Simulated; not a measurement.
# Pd4Ge2O4, r2SCAN: a self-consistent calculation at fixed positions

Program: an electronic-structure code (development build), plane waves with its own PAW datasets. The cell is a known structure type with other elements put in, then strained and with its atoms displaced. It was generated, and needn't be a real material.

## Input

Lengths are in Å, energies in eV and positions fractional. Keys for the starting density, mixing and convergence are left out.

```yaml
crystal:
  lattice:
    - [-4.439152, -0.22576, 2.472976]
    - [-0.00765, -0.139984, 4.93218]
    - [0.234519, 6.548312, 2.273277]
  atoms:
    - { symbol: Pd, position: [0.79732, 0.56101, 0.266575] }
    - { symbol: Pd, position: [0.161971, 0.620155, 0.748997] }
    - { symbol: Pd, position: [0.707341, 0.624185, 0.743275] }
    - { symbol: Pd, position: [0.322957, 0.06101, 0.249342] }
    - { symbol: Ge, position: [0.002445, 0.346818, 0.008883] }
    - { symbol: Ge, position: [0.512018, 0.576397, 0.494167] }
    - { symbol: O, position: [0.836811, 0.984487, 0.414882] }
    - { symbol: O, position: [0.145976, 0.220691, 0.594414] }
    - { symbol: O, position: [0.656439, 0.054145, 0.901489] }
    - { symbol: O, position: [0.321153, 0.665918, 0.097389] }
kpoints:
  mp_grid: { grid: [4, 5, 3], shift: [0.0, 0.5, 0.5] }
magnetization:
  spin_polarized: false
scf:
  occupations: { method: fermi_dirac }
  lower_state_search: "off"
hamiltonian:
  pseudopotentials: { kind: paw }
  xc: r2scan
basis:
  ecutwfc: 500
```

## Result

- Free energy: -38803.3198 eV per cell, -3880.3320 eV per atom (its zero depends on the PAW datasets)
- Energy extrapolated to zero smearing: -38803.1413 eV per cell
- Valence electrons: 124
- k-points at the start of the run: 31
- Spin: not polarised

Electrons near each atom are the smooth valence density's integral over a sphere (radii in Å: Pd 1.40, Ge 1.40, O 0.95). The spheres may overlap, only waves up to 11 Å⁻¹ are summed, and the values aren't ionic charges.

| Atom | Electrons |
|---|---|
| Pd 1 | 17.66 |
| Pd 2 | 17.39 |
| Pd 3 | 17.70 |
| Pd 4 | 17.65 |
| Ge 5 | 14.01 |
| Ge 6 | 13.82 |
| O 7 | 5.33 |
| O 8 | 5.33 |
| O 9 | 5.30 |
| O 10 | 5.32 |

Long-wave Fourier components of the smooth valence density, as its integral over the cell times exp(-iG·r), in electrons:

| h k l | d, Å | Re | Im |
|---|---|---|---|
| 0 0 1 | 6.598 | -2.70 | -0.79 |
| 1 0 0 | 4.427 | 2.39 | 3.17 |
| 1 1 0 | 4.198 | -17.9 | -27.7 |
| 0 1 0 | 4.111 | -28.0 | 13.6 |
| 0 1 1 | 4.074 | -11.0 | -26.5 |
| 1 1 1 | 3.994 | -30.8 | 10.2 |
| 1 0 -1 | 3.803 | 13.7 | -8.93 |
| 1 0 1 | 3.561 | 10.6 | 1.72 |
| 0 0 2 | 3.299 | -22.4 | 0.70 |
| 1 1 -1 | 3.216 | 8.36 | -5.38 |
| 0 1 -1 | 3.101 | 12.7 | 6.53 |
| 0 1 2 | 3.053 | 4.87 | -12.5 |
| 1 1 2 | 2.954 | 12.9 | 4.17 |
| 1 0 -2 | 2.740 | 13.9 | 0.99 |

This state isn't known to be the ground state.
